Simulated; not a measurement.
# F6NaYK2, a composed functional: a self-consistent calculation at fixed positions

Program: an electronic-structure code (development build), plane waves with its own PAW datasets. The cell is a known structure type with other elements put in, at an estimated volume. It was generated, and needn't be a real material.

## Input

Lengths are in Å, energies in eV and positions fractional. Keys for the starting density, mixing and convergence are left out.

```yaml
crystal:
  lattice:
    - [0.0, 4.323164, 4.323164]
    - [4.323164, 0.0, 4.323164]
    - [4.323164, 4.323164, 0.0]
  atoms:
    - { symbol: F, position: [0.756, 0.244, 0.244] }
    - { symbol: F, position: [0.244, 0.756, 0.244] }
    - { symbol: F, position: [0.244, 0.756, 0.756] }
    - { symbol: F, position: [0.756, 0.244, 0.756] }
    - { symbol: F, position: [0.244, 0.244, 0.756] }
    - { symbol: F, position: [0.756, 0.756, 0.244] }
    - { symbol: Na, position: [0.5, 0.5, 0.5] }
    - { symbol: "Y", position: [0.0, 0.0, 0.0] }
    - { symbol: K, position: [0.25, 0.25, 0.25] }
    - { symbol: K, position: [0.75, 0.75, 0.75] }
kpoints:
  mp_grid: { grid: [4, 4, 4], shift: [0.0, 0.0, 0.0] }
magnetization:
  spin_polarized: false
scf:
  occupations: { method: fermi_dirac, width: 0.0846 }
  lower_state_search: "off"
hamiltonian:
  pseudopotentials: { kind: paw }
  xc: { exchange: r2scan, correlation: pbe }
basis:
  ecutwfc: 500
```

## Result

- Free energy: -13309.6908 eV per cell, -1330.9691 eV per atom (its zero depends on the PAW datasets)
- Energy extrapolated to zero smearing: -13309.6908 eV per cell
- Valence electrons: 80
- k-points at the start of the run: 8
- Spin: not polarised

Electrons near each atom are the smooth valence density's integral over a sphere (radii in Å: F 0.96, Na 1.40, Y 1.40, K 1.40). The spheres may overlap, only waves up to 11 Å⁻¹ are summed, and the values aren't ionic charges.

| Atom | Electrons |
|---|---|
| F 1 | 6.78 |
| F 2 | 6.78 |
| F 3 | 6.78 |
| F 4 | 6.78 |
| F 5 | 6.78 |
| F 6 | 6.78 |
| Na 7 | 8.58 |
| Y 8 | 9.31 |
| K 9 | 7.79 |
| K 10 | 7.79 |

Long-wave Fourier components of the smooth valence density, as its integral over the cell times exp(-iG·r), in electrons:

| h k l | d, Å | Re | Im |
|---|---|---|---|
| 0 0 1 | 4.992 | 1.53 | 0.00 |
| 0 1 0 | 4.992 | 1.53 | 0.00 |
| 1 0 0 | 4.992 | 1.53 | 0.00 |
| 1 1 1 | 4.992 | 1.53 | 0.00 |
| 0 1 1 | 4.323 | 14.6 | 0.00 |
| 1 0 1 | 4.323 | 14.6 | 0.00 |
| 1 1 0 | 4.323 | 14.6 | 0.00 |
| 0 1 -1 | 3.057 | 11.2 | 0.00 |
| 1 0 -1 | 3.057 | 11.2 | 0.00 |
| 1 1 2 | 3.057 | 11.2 | 0.00 |
| 1 2 1 | 3.057 | 11.2 | 0.00 |
| 1 -1 0 | 3.057 | 11.2 | 0.00 |
| 2 1 1 | 3.057 | 11.2 | 0.00 |
| 0 1 2 | 2.607 | -2.18 | 0.00 |

This state isn't known to be the ground state.
